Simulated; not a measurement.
# CoS4Mo2, r2SCAN: a self-consistent calculation at fixed positions

Program: an electronic-structure code (development build), plane waves with its own PAW datasets. The cell is strained, with displaced atoms. It was generated, and needn't be a real material.

## Input

Lengths are in Å, energies in eV and positions fractional. Keys for the starting density, mixing and convergence are left out.

```yaml
crystal:
  lattice:
    - [-0.010404, 3.259657, 0.010482]
    - [3.819401, -1.625047, 5.229884]
    - [2.751942, -0.025563, -5.09835]
  atoms:
    - { symbol: Co, position: [0.999841, 0.028951, 0.993297] }
    - { symbol: S, position: [0.334302, 0.748609, 0.020915] }
    - { symbol: S, position: [0.630553, 0.292602, 0.940786] }
    - { symbol: S, position: [0.0752, 0.185855, 0.443671] }
    - { symbol: S, position: [0.931716, 0.828941, 0.60467] }
    - { symbol: Mo, position: [0.301515, 0.489609, 0.308754] }
    - { symbol: Mo, position: [0.725315, 0.47251, 0.67957] }
kpoints:
  mp_grid: { grid: [6, 3, 4], shift: [0.5, 0.0, 0.5] }
magnetization:
  spin_polarized: false
scf:
  occupations: { method: cold, width: 0.277 }
  lower_state_search: "off"
hamiltonian:
  pseudopotentials: { kind: paw }
  xc: r2scan
basis:
  ecutwfc: 500
```

## Result

- Free energy: -18692.8648 eV per cell, -2670.4093 eV per atom (its zero depends on the PAW datasets)
- Energy extrapolated to zero smearing: -18692.8702 eV per cell
- Valence electrons: 69
- k-points at the start of the run: 36
- Spin: not polarised

Electrons near each atom are the smooth valence density's integral over a sphere (radii in Å: Co 1.39, S 1.32, Mo 1.40). The spheres may overlap, only waves up to 11 Å⁻¹ are summed, and the values aren't ionic charges.

| Atom | Electrons |
|---|---|
| Co 1 | 16.98 |
| S 2 | 5.38 |
| S 3 | 5.63 |
| S 4 | 5.58 |
| S 5 | 5.54 |
| Mo 6 | 12.66 |
| Mo 7 | 12.96 |

Long-wave Fourier components of the smooth valence density, as its integral over the cell times exp(-iG·r), in electrons:

| h k l | d, Å | Re | Im |
|---|---|---|---|
| 0 1 0 | 5.843 | -5.07 | -5.56 |
| 0 0 1 | 5.226 | 7.13 | 2.58 |
| 0 1 -1 | 5.154 | 19.7 | -1.80 |
| 0 1 1 | 3.259 | 16.2 | 0.28 |
| 0 2 -1 | 3.207 | 7.83 | -4.06 |
| 1 -1 0 | 3.142 | 16.1 | 0.83 |
| 1 0 0 | 3.138 | 10.7 | -0.11 |
| 0 2 0 | 2.921 | 18.3 | 0.73 |
| 0 1 -2 | 2.896 | 17.3 | -2.44 |
| 1 0 -1 | 2.851 | 22.0 | -2.60 |
| 1 -1 1 | 2.830 | 19.6 | 0.11 |
| 0 0 2 | 2.613 | 8.11 | 0.56 |
| 0 2 -2 | 2.577 | -5.16 | -6.19 |
| 1 -1 -1 | 2.574 | -7.68 | 3.58 |

This state isn't known to be the ground state.
